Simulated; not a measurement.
# Co7W6, r2SCAN: a self-consistent calculation at fixed positions

Program: an electronic-structure code (development build), plane waves with its own PAW datasets. The cell is disordered. It was generated, and needn't be a real material.

## Input

Lengths are in Å, energies in eV and positions fractional. Keys for the starting density, mixing and convergence are left out.

```yaml
crystal:
  lattice:
    - [5.496895, 0.733554, 0.670927]
    - [-0.057313, 5.705225, 0.876639]
    - [0.290294, -0.503868, 5.294098]
  atoms:
    - { symbol: Co, position: [0.523757, 0.133972, 0.127507] }
    - { symbol: W, position: [0.869629, 0.854727, 0.176744] }
    - { symbol: W, position: [0.572766, 0.412405, 0.444212] }
    - { symbol: Co, position: [0.280492, 0.737, 0.614944] }
    - { symbol: Co, position: [0.404879, 0.740211, 0.21189] }
    - { symbol: Co, position: [0.232652, 0.991143, 0.959045] }
    - { symbol: Co, position: [0.463996, 0.044198, 0.600121] }
    - { symbol: Co, position: [0.981874, 0.540783, 0.581768] }
    - { symbol: Co, position: [0.684015, 0.65532, 0.891974] }
    - { symbol: W, position: [0.098043, 0.21439, 0.326468] }
    - { symbol: W, position: [0.890227, 0.276718, 0.929627] }
    - { symbol: W, position: [0.287884, 0.458346, 0.952076] }
    - { symbol: W, position: [0.879434, 0.942365, 0.644131] }
kpoints:
  mp_grid: { grid: [4, 3, 4], shift: [0.0, 0.5, 0.0] }
magnetization:
  spin_polarized: false
scf:
  occupations: { method: fermi_dirac, width: 0.0148 }
  lower_state_search: "off"
hamiltonian:
  pseudopotentials: { kind: paw }
  xc: r2scan
basis:
  ecutwfc: 500
```

## Result

- Free energy: -98291.9567 eV per cell, -7560.9197 eV per atom (its zero depends on the PAW datasets)
- Energy extrapolated to zero smearing: -98291.9504 eV per cell
- Valence electrons: 203
- k-points at the start of the run: 26
- Spin: not polarised

Electrons near each atom are the smooth valence density's integral over a sphere (radii in Å: Co 1.39, W 1.40). The spheres may overlap, only waves up to 11 Å⁻¹ are summed, and the values aren't ionic charges.

| Atom | Electrons |
|---|---|
| Co 1 | 17.74 |
| W 2 | 12.71 |
| W 3 | 12.51 |
| Co 4 | 17.83 |
| Co 5 | 17.70 |
| Co 6 | 17.91 |
| Co 7 | 17.42 |
| Co 8 | 17.66 |
| Co 9 | 17.66 |
| W 10 | 13.00 |
| W 11 | 13.07 |
| W 12 | 12.78 |
| W 13 | 13.10 |

Long-wave Fourier components of the smooth valence density, as its integral over the cell times exp(-iG·r), in electrons:

| h k l | d, Å | Re | Im |
|---|---|---|---|
| 0 1 0 | 5.713 | 12.3 | 14.3 |
| 1 0 0 | 5.466 | -13.9 | -13.7 |
| 0 0 1 | 5.253 | 7.01 | 7.41 |
| 1 1 0 | 4.237 | -5.25 | -12.9 |
| 1 0 1 | 4.119 | -9.85 | 15.5 |
| 0 1 1 | 3.938 | -2.23 | -12.9 |
| 0 1 -1 | 3.800 | 20.4 | 2.13 |
| 1 -1 0 | 3.714 | -15.3 | -6.22 |
| 1 1 1 | 3.562 | 3.37 | -20.9 |
| 1 0 -1 | 3.525 | -4.60 | -10.8 |
| 1 -1 1 | 3.157 | 30.4 | -6.56 |
| 1 1 -1 | 3.085 | -2.93 | -7.33 |
| 1 -1 -1 | 2.922 | 13.1 | 8.73 |
| 0 2 0 | 2.857 | 2.84 | -18.3 |

This state isn't known to be the ground state.
